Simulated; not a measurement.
# F6KYCs2, LDA with spin-orbit coupling: a self-consistent calculation at fixed positions

Program: an electronic-structure code (development build), plane waves with its own PAW datasets. The cell is strained, with displaced atoms. It was generated, and needn't be a real material.

## Input

Lengths are in Å, energies in eV and positions fractional. Keys for the starting density, mixing and convergence are left out.

```yaml
crystal:
  lattice:
    - [0.01531, 4.687183, 4.745252]
    - [4.801874, 0.007839, 4.752723]
    - [4.826757, 4.719537, -0.017044]
  atoms:
    - { symbol: F, position: [0.778114, 0.233102, 0.243737] }
    - { symbol: F, position: [0.267977, 0.848911, 0.171303] }
    - { symbol: F, position: [0.196431, 0.792267, 0.751947] }
    - { symbol: F, position: [0.798973, 0.246884, 0.779357] }
    - { symbol: F, position: [0.205239, 0.221598, 0.809351] }
    - { symbol: F, position: [0.772472, 0.769414, 0.207963] }
    - { symbol: K, position: [0.491046, 0.528258, 0.528737] }
    - { symbol: "Y", position: [0.996987, 0.020994, 0.994097] }
    - { symbol: Cs, position: [0.259626, 0.179286, 0.269986] }
    - { symbol: Cs, position: [0.745393, 0.754718, 0.709284] }
kpoints:
  mp_grid: { grid: [4, 4, 3], shift: [0.5, 0.0, 0.0] }
magnetization:
  noncollinear: true
  spin_orbit: true
scf:
  occupations: { method: gaussian, width: 0.0456 }
hamiltonian:
  pseudopotentials: { kind: paw_fr }
  xc: lda
basis:
  ecutwfc: 420
```

## Result

- Free energy: -21038.7185 eV per cell, -2103.8719 eV per atom (its zero depends on the PAW datasets)
- Energy extrapolated to zero smearing: -21038.7185 eV per cell
- Valence electrons: 80
- k-points at the start of the run: 24
- Spin: spinor wavefunctions, with every site's spin moment under 0.01 μB

Electrons near each atom are the smooth valence density's integral over a sphere (radii in Å: F 0.96, K 1.40, Y 1.40, Cs 1.40). The spheres may overlap, only waves up to 11 Å⁻¹ are summed, and the values aren't ionic charges.

| Atom | Electrons |
|---|---|
| F 1 | 6.66 |
| F 2 | 6.70 |
| F 3 | 6.68 |
| F 4 | 6.75 |
| F 5 | 6.74 |
| F 6 | 6.66 |
| K 7 | 7.88 |
| Y 8 | 9.47 |
| Cs 9 | 6.68 |
| Cs 10 | 6.66 |

Long-wave Fourier components of the smooth valence density, as its integral over the cell times exp(-iG·r), in electrons:

| h k l | d, Å | Re | Im |
|---|---|---|---|
| 0 0 1 | 5.518 | 7.71 | 1.80 |
| 1 1 1 | 5.492 | 2.67 | 1.03 |
| 0 1 0 | 5.480 | 12.4 | -0.57 |
| 1 0 0 | 5.468 | 7.90 | -0.04 |
| 0 1 1 | 4.806 | 16.3 | -7.52 |
| 1 1 0 | 4.758 | 15.6 | -11.2 |
| 1 0 1 | 4.699 | 17.5 | 1.12 |
| 1 0 -1 | 3.385 | 8.08 | -5.49 |
| 1 2 1 | 3.378 | 3.26 | -7.70 |
| 1 1 2 | 3.374 | 7.03 | 1.14 |
| 0 1 -1 | 3.352 | 10.8 | 2.13 |
| 1 -1 0 | 3.346 | 8.71 | -1.54 |
| 2 1 1 | 3.335 | 8.56 | 5.96 |
| 0 1 2 | 2.899 | 8.03 | 2.25 |

This state isn't known to be the ground state.
